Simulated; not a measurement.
# CeNi3, LDA: a self-consistent calculation at fixed positions

Program: an electronic-structure code (development build), plane waves with its own PAW datasets. The cell is a known structure type with other elements put in, at an estimated volume. It was generated, and needn't be a real material.

## Input

Lengths are in Å, energies in eV and positions fractional. Keys for the starting density, mixing and convergence are left out.

```yaml
crystal:
  lattice:
    - [3.919132, 0.0, 0.0]
    - [0.0, 3.919132, 0.0]
    - [0.0, 0.0, 3.919132]
  atoms:
    - { symbol: Ce, position: [0.0, 0.0, 0.0] }
    - { symbol: Ni, position: [0.0, 0.5, 0.5] }
    - { symbol: Ni, position: [0.5, 0.0, 0.5] }
    - { symbol: Ni, position: [0.5, 0.5, 0.0] }
kpoints:
  mp_grid: { grid: [5, 5, 5], shift: [0.5, 0.5, 0.5] }
magnetization:
  spin_polarized: false
scf:
  occupations: { method: fermi_dirac }
  lower_state_search: "off"
hamiltonian:
  pseudopotentials: { kind: paw }
  xc: lda
basis:
  ecutwfc: 420
```

## Result

- Free energy: -23718.5329 eV per cell, -5929.6332 eV per atom (its zero depends on the PAW datasets)
- Energy extrapolated to zero smearing: -23718.4801 eV per cell
- Valence electrons: 66
- k-points at the start of the run: 10
- Spin: not polarised

Electrons near each atom are the smooth valence density's integral over a sphere (radii in Å: Ce 1.40, Ni 1.38). The spheres may overlap, only waves up to 11 Å⁻¹ are summed, and the values aren't ionic charges.

| Atom | Electrons |
|---|---|
| Ce 1 | 9.60 |
| Ni 2 | 17.61 |
| Ni 3 | 17.61 |
| Ni 4 | 17.61 |

Long-wave Fourier components of the smooth valence density, as the integral over the cell of the density times exp(-iG·r), in electrons:

| h k l | d, Å | Re | Im |
|---|---|---|---|
| 0 0 1 | 3.919 | -8.51 | 0.00 |
| 0 1 0 | 3.919 | -8.51 | 0.00 |
| 1 0 0 | 3.919 | -8.51 | 0.00 |
| 0 1 1 | 2.771 | -9.13 | 0.00 |
| 0 1 -1 | 2.771 | -9.13 | 0.00 |
| 1 0 1 | 2.771 | -9.13 | 0.00 |
| 1 0 -1 | 2.771 | -9.13 | 0.00 |
| 1 1 0 | 2.771 | -9.13 | 0.00 |
| 1 -1 0 | 2.771 | -9.13 | 0.00 |
| 1 1 1 | 2.263 | 36.8 | 0.00 |
| 1 1 -1 | 2.263 | 36.8 | 0.00 |
| 1 -1 1 | 2.263 | 36.8 | 0.00 |
| 1 -1 -1 | 2.263 | 36.8 | 0.00 |
| 0 0 2 | 1.960 | 32.2 | 0.00 |

This state isn't known to be the ground state. Spin polarisation was switched off, and a magnetic state may lie much lower.
